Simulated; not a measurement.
# C2NOH7, B3LYP: a self-consistent calculation at fixed positions

Program: an electronic-structure code (development build), plane waves with its own PAW datasets. The system is an isolated atom, molecule or cluster in a periodic box.

## Input

Lengths are in Å, energies in eV and positions fractional. Keys for the starting density, mixing and convergence are left out.

```yaml
crystal:
  lattice:
    - [12.218549, 0.0, 0.0]
    - [0.0, 11.11571, 0.0]
    - [0.0, 0.0, 13.162351]
  atoms:
    - { symbol: C, position: [0.445227002, 0.521544046, 0.408831188] }
    - { symbol: "N", position: [0.499002291, 0.606268813, 0.468108593] }
    - { symbol: O, position: [0.478150743, 0.560180409, 0.567960765] }
    - { symbol: C, position: [0.571503518, 0.481468658, 0.594181305] }
    - { symbol: H, position: [0.48186544, 0.44250025, 0.39373384] }
    - { symbol: H, position: [0.358193253, 0.505875142, 0.429937439] }
    - { symbol: H, position: [0.434871724, 0.56325505, 0.332509127] }
    - { symbol: H, position: [0.580473756, 0.604420238, 0.446294156] }
    - { symbol: H, position: [0.546188396, 0.393731187, 0.537911604] }
    - { symbol: H, position: [0.5541201, 0.449147957, 0.667490873] }
    - { symbol: H, position: [0.641806747, 0.51041457, 0.579184716] }
kpoints:
  mp_grid: { grid: [1, 1, 1], shift: [0, 0, 0] }
magnetization:
  spin_polarized: false
scf:
  occupations: { method: fermi_dirac }
hamiltonian:
  pseudopotentials: { kind: paw }
  xc: b3lyp
basis:
  ecutwfc: 420
```

## Result

- Free energy: -1568.7865 eV per cell, -142.6170 eV per atom (its zero depends on the PAW datasets)
- Valence electrons: 26
- k-points at the start of the run: 1
- Spin: not polarised

Electrons near each atom are the smooth valence density's integral over a sphere (radii in Å: C 1.06, N 1.02, O 0.95, H 0.66). The spheres may overlap, only waves up to 11 Å⁻¹ are summed, and the values aren't ionic charges.

| Atom | Electrons |
|---|---|
| C 1 | 4.93 |
| N 2 | 5.56 |
| O 3 | 5.87 |
| C 4 | 4.68 |
| H 5 | 1.01 |
| H 6 | 0.86 |
| H 7 | 0.86 |
| H 8 | 0.94 |
| H 9 | 0.72 |
| H 10 | 0.93 |
| H 11 | 1.10 |

Long-wave Fourier components of the smooth valence density, as its integral over the cell times exp(-iG·r), in electrons:

| h k l | d, Å | Re | Im |
|---|---|---|---|
| 0 0 1 | 13.162 | -22.0 | 0.95 |
| 1 0 0 | 12.219 | -23.7 | -0.07 |
| 0 1 0 | 11.116 | -22.9 | 5.18 |
| 1 0 1 | 8.955 | 17.6 | -0.80 |
| 1 0 -1 | 8.955 | 22.6 | 0.90 |
| 0 1 1 | 8.492 | 20.1 | -5.84 |
| 0 1 -1 | 8.492 | 18.5 | -3.77 |
| 1 1 0 | 8.222 | 21.6 | -4.87 |
| 1 -1 0 | 8.222 | 19.9 | 5.09 |
| 1 1 1 | 6.973 | -16.5 | 5.66 |
| 1 1 -1 | 6.973 | -19.8 | 3.39 |
| 1 -1 1 | 6.973 | -13.8 | -3.99 |
| 1 -1 -1 | 6.973 | -20.0 | -5.45 |
| 0 0 2 | 6.581 | 12.6 | -1.63 |

This state isn't known to be the ground state.
